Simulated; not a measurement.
# Pd2YbSi2, HSE06: a self-consistent calculation at fixed positions

Program: an electronic-structure code (development build), plane waves with its own PAW datasets. The cell is strained, with displaced atoms. It was generated, and needn't be a real material.

## Input

Lengths are in Å, energies in eV and positions fractional. Keys for the starting density, mixing and convergence are left out.

```yaml
crystal:
  lattice:
    - [0.069944, 4.086487, 0.159298]
    - [4.23109, 0.069944, -0.012216]
    - [2.165233, 1.886318, -4.954453]
  atoms:
    - { symbol: Pd, position: [0.762965, 0.201761, 0.530901], spin: 1.0 }
    - { symbol: Pd, position: [0.271554, 0.771091, 0.436739], spin: 1.0 }
    - { symbol: Yb, position: [0.972157, 0.078528, 0.962823], spin: 1.0 }
    - { symbol: Si, position: [0.392428, 0.404823, 0.184582] }
    - { symbol: Si, position: [0.629768, 0.56587, 0.777933] }
kpoints:
  mp_grid: { grid: [5, 5, 4], shift: [0, 0, 0] }
magnetization:
  spin_polarized: true
scf:
  occupations: { method: fermi_dirac }
hamiltonian:
  pseudopotentials: { kind: paw }
  xc: hse06
basis:
  ecutwfc: 420
```

## Result

- Free energy: -29019.7109 eV per cell, -5803.9422 eV per atom (its zero depends on the PAW datasets)
- Energy extrapolated to zero smearing: -29019.6812 eV per cell
- Valence electrons: 68
- k-points at the start of the run: 51
- Spin: collinear
- Total spin moment of the cell: about 0.9 μB

Electrons near each atom are the smooth valence density's integral over a sphere (radii in Å: Pd 1.40, Yb 1.40, Si 1.40). The spheres may overlap, only waves up to 11 Å⁻¹ are summed, and the values aren't ionic charges. The spin moments are the program's own, from other spheres that don't overlap.

| Atom | Electrons | Spin moment, μB |
|---|---|---|
| Pd 1 | 17.51 | 0.00 |
| Pd 2 | 17.46 | 0.00 |
| Yb 3 | 21.93 | 0.91 |
| Si 4 | 3.74 | 0.00 |
| Si 5 | 3.89 | 0.00 |

Long-wave Fourier components of the smooth valence density, as its integral over the cell times exp(-iG·r), in electrons:

| h k l | d, Å | Re | Im |
|---|---|---|---|
| 0 0 1 | 5.017 | -7.78 | 1.94 |
| 0 1 1 | 3.908 | 17.4 | -5.01 |
| 0 1 0 | 3.886 | 18.9 | -8.63 |
| 1 0 0 | 3.882 | 14.7 | 3.54 |
| 1 0 1 | 3.678 | 6.38 | 7.13 |
| 1 1 1 | 2.986 | -4.91 | -2.88 |
| 1 -1 0 | 2.886 | -7.62 | 13.8 |
| 1 0 -1 | 2.689 | 22.3 | -2.39 |
| 0 1 2 | 2.633 | 8.00 | -2.46 |
| 1 1 0 | 2.625 | 34.7 | -5.15 |
| 0 1 -1 | 2.613 | 0.95 | -9.71 |
| 1 -1 -1 | 2.569 | 32.6 | 0.27 |
| 1 1 2 | 2.510 | 32.9 | 5.55 |
| 0 0 2 | 2.508 | 28.1 | 9.63 |

This state isn't known to be the ground state.
